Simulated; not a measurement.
# S2Au4O, a composed functional: a self-consistent calculation at fixed positions

Program: an electronic-structure code (development build), plane waves with its own PAW datasets. The cell is a crystal's, with a point defect. It was generated, and needn't be a real material.

## Input

Lengths are in Å, energies in eV and positions fractional. Keys for the starting density, mixing and convergence are left out.

```yaml
crystal:
  lattice:
    - [5.24987, -0.103655, 0.090866]
    - [-0.103655, 5.067854, 0.08675]
    - [0.090866, 0.08675, 5.121186]
  atoms:
    - { symbol: S, position: [0.008064, 0.983033, 0.014788] }
    - { symbol: S, position: [0.532606, 0.510711, 0.490308] }
    - { symbol: Au, position: [0.247696, 0.278963, 0.24222] }
    - { symbol: Au, position: [0.283898, 0.751432, 0.717962] }
    - { symbol: Au, position: [0.712916, 0.745062, 0.24189] }
    - { symbol: Au, position: [0.728407, 0.236973, 0.755412] }
    - { symbol: O, position: [0.747657, 0.719612, 0.815189] }
kpoints:
  mp_grid: { grid: [4, 4, 4], shift: [0.5, 0.5, 0.5] }
magnetization:
  spin_polarized: false
scf:
  occupations: { method: fermi_dirac }
  lower_state_search: "off"
hamiltonian:
  pseudopotentials: { kind: paw }
  xc: { exchange: r2scan, correlation: pbe }
basis:
  ecutwfc: 500
```

## Result

- Free energy: -55019.7917 eV per cell, -7859.9702 eV per atom (its zero depends on the PAW datasets)
- Energy extrapolated to zero smearing: -55019.7445 eV per cell
- Valence electrons: 94
- k-points at the start of the run: 32
- Spin: not polarised

Electrons near each atom are the smooth valence density's integral over a sphere (radii in Å: S 1.32, Au 1.40, O 0.95). The spheres may overlap, only waves up to 11 Å⁻¹ are summed, and the values aren't ionic charges.

| Atom | Electrons |
|---|---|
| S 1 | 5.80 |
| S 2 | 6.78 |
| Au 3 | 17.94 |
| Au 4 | 17.96 |
| Au 5 | 18.54 |
| Au 6 | 17.90 |
| O 7 | 5.50 |

Long-wave Fourier components of the smooth valence density, as its integral over the cell times exp(-iG·r), in electrons:

| h k l | d, Å | Re | Im |
|---|---|---|---|
| 1 0 0 | 5.244 | -8.96 | 5.83 |
| 0 0 1 | 5.117 | 1.04 | 4.02 |
| 0 1 0 | 5.062 | -2.98 | 6.34 |
| 1 0 1 | 3.730 | 1.72 | 2.28 |
| 1 -1 0 | 3.719 | 11.3 | 5.57 |
| 0 1 1 | 3.663 | 2.14 | 1.98 |
| 1 0 -1 | 3.598 | 12.1 | 5.98 |
| 1 1 0 | 3.570 | 1.66 | -3.02 |
| 0 1 -1 | 3.537 | 9.77 | -4.20 |
| 1 -1 -1 | 3.009 | 1.20 | 41.8 |
| 1 -1 1 | 3.008 | 8.25 | -43.1 |
| 1 1 1 | 2.998 | -4.96 | 42.0 |
| 1 1 -1 | 2.862 | -4.09 | -38.5 |
| 2 0 0 | 2.622 | -38.9 | -4.48 |

This state isn't known to be the ground state.
